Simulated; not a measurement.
# B8Os6Y2, PBE: a self-consistent calculation at fixed positions

Program: an electronic-structure code (development build), plane waves with its own PAW datasets. The cell is disordered. It was generated, and needn't be a real material.

## Input

Lengths are in Å, energies in eV and positions fractional. Keys for the starting density, mixing and convergence are left out.

```yaml
crystal:
  lattice:
    - [5.309759, 0.405812, 0.455538]
    - [0.444766, 6.034583, 1.611798]
    - [-0.217268, -0.079749, 6.178824]
  atoms:
    - { symbol: B, position: [0.205078, 0.737299, 0.562421] }
    - { symbol: B, position: [0.533873, 0.122499, 0.392878] }
    - { symbol: Os, position: [0.959045, 0.697097, 0.853292] }
    - { symbol: Os, position: [0.845676, 0.006938, 0.195574] }
    - { symbol: Os, position: [0.910064, 0.602668, 0.443052] }
    - { symbol: Os, position: [0.238906, 0.739586, 0.14401] }
    - { symbol: B, position: [0.485198, 0.55002, 0.50312] }
    - { symbol: B, position: [0.91408, 0.446041, 0.157624] }
    - { symbol: "Y", position: [0.126646, 0.151904, 0.59152] }
    - { symbol: "Y", position: [0.280441, 0.195345, 0.053865] }
    - { symbol: B, position: [0.55934, 0.796694, 0.300823] }
    - { symbol: B, position: [0.705972, 0.348794, 0.389228] }
    - { symbol: B, position: [0.634353, 0.946608, 0.929572] }
    - { symbol: B, position: [0.366997, 0.402229, 0.323243] }
    - { symbol: Os, position: [0.690693, 0.337189, 0.79256] }
    - { symbol: Os, position: [0.554947, 0.817936, 0.647488] }
kpoints:
  mp_grid: { grid: [4, 3, 3], shift: [0.0, 0.0, 0.0] }
magnetization:
  spin_polarized: false
scf:
  occupations: { method: fermi_dirac }
  lower_state_search: "off"
hamiltonian:
  pseudopotentials: { kind: paw }
  xc: pbe
basis:
  ecutwfc: 420
```

## Result

- Free energy: -77243.7505 eV per cell, -4827.7344 eV per atom (its zero depends on the PAW datasets)
- Energy extrapolated to zero smearing: -77243.5960 eV per cell
- Valence electrons: 142
- k-points at the start of the run: 19
- Spin: not polarised

Electrons near each atom are the smooth valence density's integral over a sphere (radii in Å: B 1.15, Os 1.40, Y 1.40). The spheres may overlap, only waves up to 11 Å⁻¹ are summed, and the values aren't ionic charges.

| Atom | Electrons |
|---|---|
| B 1 | 3.16 |
| B 2 | 3.30 |
| Os 3 | 15.17 |
| Os 4 | 15.19 |
| Os 5 | 15.51 |
| Os 6 | 15.24 |
| B 7 | 3.48 |
| B 8 | 2.89 |
| Y 9 | 9.25 |
| Y 10 | 9.37 |
| B 11 | 3.34 |
| B 12 | 3.28 |
| B 13 | 2.92 |
| B 14 | 3.25 |
| Os 15 | 14.88 |
| Os 16 | 15.44 |

Long-wave Fourier components of the smooth valence density, as its integral over the cell times exp(-iG·r), in electrons:

| h k l | d, Å | Re | Im |
|---|---|---|---|
| 0 0 1 | 5.999 | -1.94 | 0.84 |
| 0 1 0 | 5.998 | 0.53 | 19.9 |
| 1 0 0 | 5.271 | 11.3 | 13.0 |
| 0 1 1 | 4.858 | 9.57 | -11.9 |
| 1 1 0 | 4.313 | -4.16 | 4.20 |
| 1 0 1 | 3.978 | -7.07 | -15.4 |
| 1 0 -1 | 3.941 | 16.0 | 0.95 |
| 1 1 1 | 3.842 | 25.4 | 7.76 |
| 0 1 -1 | 3.813 | 5.12 | 4.29 |
| 1 -1 0 | 3.680 | -8.48 | -10.5 |
| 1 -1 -1 | 3.352 | -13.6 | -3.15 |
| 1 1 -1 | 3.238 | -0.23 | 21.8 |
| 0 0 2 | 2.999 | -7.58 | -8.93 |
| 0 2 0 | 2.999 | -19.7 | -7.01 |

This state isn't known to be the ground state.
